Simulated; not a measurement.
# PrBRh3, PBE: a self-consistent calculation at fixed positions

Program: an electronic-structure code (development build), plane waves with its own PAW datasets. The cell is strained, with displaced atoms. It was generated, and needn't be a real material.

## Input

Lengths are in Å, energies in eV and positions fractional. Keys for the starting density, mixing and convergence are left out.

```yaml
crystal:
  lattice:
    - [4.130179, 0.014085, -0.038683]
    - [0.014085, 4.054169, -0.031947]
    - [-0.038683, -0.031947, 4.154397]
  atoms:
    - { symbol: Pr, position: [0.948642, 0.024657, 0.00639] }
    - { symbol: B, position: [0.507013, 0.520649, 0.507668] }
    - { symbol: Rh, position: [0.065479, 0.482974, 0.502772] }
    - { symbol: Rh, position: [0.468563, 0.034953, 0.504823] }
    - { symbol: Rh, position: [0.543824, 0.539576, 0.017835] }
kpoints:
  mp_grid: { grid: [4, 5, 4], shift: [0.5, 0.0, 0.0] }
magnetization:
  spin_polarized: true
scf:
  occupations: { method: fermi_dirac, width: 0.0113 }
hamiltonian:
  pseudopotentials: { kind: paw }
  xc: pbe
basis:
  ecutwfc: 420
```

## Result

- Free energy: -26300.8486 eV per cell, -5260.1697 eV per atom (its zero depends on the PAW datasets)
- Energy extrapolated to zero smearing: -26300.8473 eV per cell
- Valence electrons: 67
- k-points at the start of the run: 40
- Spin: collinear
- Total spin moment of the cell: about 1.3 μB

Electrons near each atom are the smooth valence density's integral over a sphere (radii in Å: Pr 1.40, B 1.15, Rh 1.40). The spheres may overlap, only waves up to 11 Å⁻¹ are summed, and the values aren't ionic charges. The spin moments are the program's own, from other spheres that don't overlap.

| Atom | Electrons | Spin moment, μB |
|---|---|---|
| Pr 1 | 10.77 | 1.55 |
| B 2 | 3.84 | 0.00 |
| Rh 3 | 16.82 | -0.10 |
| Rh 4 | 16.79 | -0.11 |
| Rh 5 | 16.70 | -0.12 |

Long-wave Fourier components of the smooth valence density, as the integral over the cell of the density times exp(-iG·r), in electrons:

| h k l | d, Å | Re | Im |
|---|---|---|---|
| 0 0 1 | 4.154 | -7.16 | -1.09 |
| 1 0 0 | 4.130 | -7.85 | -1.63 |
| 0 1 0 | 4.054 | -6.97 | -2.02 |
| 1 0 -1 | 2.956 | -3.46 | 10.2 |
| 0 1 -1 | 2.924 | -3.64 | 4.00 |
| 1 1 0 | 2.903 | -4.83 | -1.14 |
| 1 0 1 | 2.902 | -2.44 | 11.5 |
| 1 -1 0 | 2.883 | -2.17 | 3.24 |
| 0 1 1 | 2.879 | -3.00 | 5.93 |
| 1 1 -1 | 2.407 | 27.4 | -4.98 |
| 1 -1 -1 | 2.371 | 25.7 | 1.96 |
| 1 -1 1 | 2.366 | 25.7 | -0.85 |
| 1 1 1 | 2.353 | 25.6 | -7.49 |
| 0 0 2 | 2.077 | 24.2 | -2.52 |

This state isn't known to be the ground state. An open f shell has many self-consistent states, and a run often ends in a higher one.
